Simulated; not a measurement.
# Hg2Eu, PBE: a self-consistent calculation at fixed positions

Program: an electronic-structure code (development build), plane waves with its own PAW datasets. The cell is a known structure type with other elements put in, then strained and with its atoms displaced. It was generated, and needn't be a real material.

## Input

Lengths are in Å, energies in eV and positions fractional. Keys for the starting density, mixing and convergence are left out.

```yaml
crystal:
  lattice:
    - [4.976778, 0.037869, 0.17619]
    - [-2.455593, 4.282366, -0.12188]
    - [0.138299, -0.030622, 3.99914]
  atoms:
    - { symbol: Hg, position: [0.321729, 0.631721, 0.505267] }
    - { symbol: Hg, position: [0.668983, 0.323237, 0.48392] }
    - { symbol: Eu, position: [0.00034, 0.004708, 0.972552] }
kpoints:
  mp_grid: { grid: [4, 4, 5], shift: [0.0, 0.0, 0.5] }
magnetization:
  spin_polarized: false
scf:
  occupations: { method: fermi_dirac }
  lower_state_search: "off"
hamiltonian:
  pseudopotentials: { kind: paw }
  xc: pbe
basis:
  ecutwfc: 420
```

## Result

- Free energy: -36387.9501 eV per cell, -12129.3167 eV per atom (its zero depends on the PAW datasets)
- Energy extrapolated to zero smearing: -36387.4939 eV per cell
- Valence electrons: 57
- k-points at the start of the run: 42
- Spin: not polarised

Electrons near each atom are the smooth valence density's integral over a sphere (radii in Å: Hg 1.40, Eu 1.40). The spheres may overlap, only waves up to 11 Å⁻¹ are summed, and the values aren't ionic charges.

| Atom | Electrons |
|---|---|
| Hg 1 | 18.63 |
| Hg 2 | 18.62 |
| Eu 3 | 14.66 |

Long-wave Fourier components of the smooth valence density, as its integral over the cell times exp(-iG·r), in electrons:

| h k l | d, Å | Re | Im |
|---|---|---|---|
| 1 0 0 | 4.332 | -2.15 | -0.46 |
| 0 1 0 | 4.301 | -5.26 | -2.89 |
| 1 -1 0 | 4.272 | -2.33 | 2.00 |
| 0 0 1 | 3.991 | -18.5 | 1.02 |
| 1 -1 1 | 3.021 | 19.7 | 1.12 |
| 1 0 1 | 3.016 | 22.5 | 2.47 |
| 0 1 -1 | 2.950 | 24.4 | -0.26 |
| 0 1 1 | 2.902 | 21.4 | 3.50 |
| 1 0 -1 | 2.861 | 18.7 | -1.65 |
| 1 -1 -1 | 2.822 | 21.4 | -3.15 |
| 1 1 0 | 2.501 | 28.4 | 3.25 |
| 2 -1 0 | 2.484 | 28.6 | -1.51 |
| 1 -2 0 | 2.466 | 27.6 | -4.66 |
| 2 -1 1 | 2.178 | -10.7 | 2.21 |

This state isn't known to be the ground state.
